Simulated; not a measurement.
# H2Ba, PBEsol: a self-consistent calculation at fixed positions

Program: an electronic-structure code (development build), plane waves with its own PAW datasets. The cell is a known structure type with other elements put in, at an estimated volume. It was generated, and needn't be a real material.

## Input

Lengths are in Å, energies in eV and positions fractional. Keys for the starting density, mixing and convergence are left out.

```yaml
crystal:
  lattice:
    - [0.0, 3.329352, 3.329352]
    - [3.329352, 0.0, 3.329352]
    - [3.329352, 3.329352, 0.0]
  atoms:
    - { symbol: H, position: [0.25, 0.25, 0.25] }
    - { symbol: H, position: [0.75, 0.75, 0.75] }
    - { symbol: Ba, position: [0.0, 0.0, 0.0] }
kpoints:
  mp_grid: { grid: [5, 5, 5], shift: [0.0, 0.0, 0.0] }
magnetization:
  spin_polarized: false
scf:
  occupations: { method: fermi_dirac }
  lower_state_search: "off"
hamiltonian:
  pseudopotentials: { kind: paw }
  xc: pbesol
basis:
  ecutwfc: 420
```

## Result

- Free energy: -5895.1431 eV per cell, -1965.0477 eV per atom (its zero depends on the PAW datasets)
- Energy extrapolated to zero smearing: -5895.1431 eV per cell
- Valence electrons: 12
- k-points at the start of the run: 10
- Spin: not polarised

Electrons near each atom are the smooth valence density's integral over a sphere (radii in Å: H 0.66, Ba 1.40). The spheres may overlap, only waves up to 11 Å⁻¹ are summed, and the values aren't ionic charges.

| Atom | Electrons |
|---|---|
| H 1 | 0.59 |
| H 2 | 0.59 |
| Ba 3 | 7.29 |

Long-wave Fourier components of the smooth valence density, as the integral over the cell of the density times exp(-iG·r), in electrons:

| h k l | d, Å | Re | Im |
|---|---|---|---|
| 0 0 1 | 3.844 | 4.98 | 0.00 |
| 0 1 0 | 3.844 | 4.98 | 0.00 |
| 1 0 0 | 3.844 | 4.98 | 0.00 |
| 1 1 1 | 3.844 | 4.98 | 0.00 |
| 0 1 1 | 3.329 | 2.28 | 0.00 |
| 1 0 1 | 3.329 | 2.28 | 0.00 |
| 1 1 0 | 3.329 | 2.28 | 0.00 |
| 1 2 1 | 2.354 | 3.12 | 0.00 |
| 2 1 1 | 2.354 | 3.12 | 0.00 |
| 0 1 -1 | 2.354 | 3.12 | 0.00 |
| 1 0 -1 | 2.354 | 3.12 | 0.00 |
| 1 1 2 | 2.354 | 3.12 | 0.00 |
| 1 -1 0 | 2.354 | 3.12 | 0.00 |
| 0 1 2 | 2.008 | 1.00 | 0.00 |

This state isn't known to be the ground state.
